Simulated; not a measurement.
# O3EuCr, PBE +U with spin-orbit coupling: a self-consistent calculation at fixed positions

Program: an electronic-structure code (development build), plane waves with its own PAW datasets. The cell is a known structure type with other elements put in, at an estimated volume. It was generated, and needn't be a real material.

## Input

Lengths are in Å, energies in eV and positions fractional. Keys for the starting density, mixing and convergence are left out.

```yaml
crystal:
  lattice:
    - [3.98592, 0.0, 0.0]
    - [0.0, 3.98592, 0.0]
    - [0.0, 0.0, 3.98592]
  atoms:
    - { symbol: O, position: [0.5, 0.5, 0.0] }
    - { symbol: O, position: [0.0, 0.5, 0.5] }
    - { symbol: O, position: [0.5, 0.0, 0.5] }
    - { symbol: Eu, position: [0.0, 0.0, 0.0], spin: 7, spin_axis: [1.0, 0.0, 0.0] }
    - { symbol: Cr, position: [0.5, 0.5, 0.5], spin: 3, spin_axis: [1.0, 0.0, 0.0] }
kpoints:
  mp_grid: { grid: [5, 5, 5], shift: [0.0, 0.0, 0.0] }
magnetization:
  noncollinear: true
  spin_orbit: true
scf:
  occupations: { method: fermi_dirac }
hamiltonian:
  pseudopotentials: { kind: paw_fr }
  xc: pbe
  hubbard:
    projectors: all-electron-ortho-atomic
    sites:
      - { species: Cr, l: d, u_eff: 4.63 }
      - { species: Eu, l: f, u_eff: 2.43 }
basis:
  ecutwfc: 420
```

## Result

- Free energy: -13856.9991 eV per cell, -2771.3998 eV per atom (its zero depends on the PAW datasets)
- Energy extrapolated to zero smearing: -13856.9437 eV per cell
- Valence electrons: 49
- k-points at the start of the run: 125 (the crystal's symmetry wasn't imposed)
- Spin: spinor wavefunctions
- Total spin moment of the cell: about (8.9, 0.0, 0.0) μB

Electrons near each atom are the smooth valence density's integral over a sphere (radii in Å: O 0.95, Eu 1.40, Cr 1.40). The spheres may overlap, only waves up to 11 Å⁻¹ are summed, and the values aren't ionic charges. The spin moments are the program's own, under a smooth weight round each atom that overlaps its neighbours', so an atom can show some of a neighbour's spin and they needn't add up to the total.

| Atom | Electrons | Spin moment (x, y, z), μB |
|---|---|---|
| O 1 | 5.66 | 0.12, 0.00, 0.00 |
| O 2 | 5.67 | 0.12, 0.00, 0.00 |
| O 3 | 5.67 | 0.13, 0.00, 0.00 |
| Eu 4 | 14.52 | 6.09, 0.00, 0.00 |
| Cr 5 | 13.95 | 2.51, 0.00, 0.00 |

Eigenvalues of the Hubbard occupation matrices (spin and orbital together):

- Eu 4 4f: 0.00 0.00 0.00 0.00 0.01 0.01 0.01 0.49 0.99 0.99 1.00 1.00 1.00 1.00
- Cr 5 3d: 0.09 0.09 0.09 0.23 0.23 0.32 0.32 0.96 0.96 0.96

Long-wave Fourier components of the smooth valence density, as the integral over the cell of the density times exp(-iG·r), in electrons:

| h k l | d, Å | Re | Im |
|---|---|---|---|
| 0 0 1 | 3.986 | -4.10 | 0.00 |
| 0 1 0 | 3.986 | -4.09 | 0.00 |
| 1 0 0 | 3.986 | -4.10 | 0.00 |
| 0 1 1 | 2.818 | 13.6 | 0.00 |
| 0 1 -1 | 2.818 | 13.6 | 0.00 |
| 1 0 1 | 2.818 | 13.6 | 0.00 |
| 1 0 -1 | 2.818 | 13.6 | 0.00 |
| 1 1 0 | 2.818 | 13.6 | 0.00 |
| 1 -1 0 | 2.818 | 13.6 | 0.00 |
| 1 1 1 | 2.301 | 10.5 | 0.00 |
| 1 1 -1 | 2.301 | 10.5 | 0.00 |
| 1 -1 1 | 2.301 | 10.5 | 0.00 |
| 1 -1 -1 | 2.301 | 10.5 | 0.00 |
| 0 0 2 | 1.993 | 21.4 | 0.00 |

This state isn't known to be the ground state.
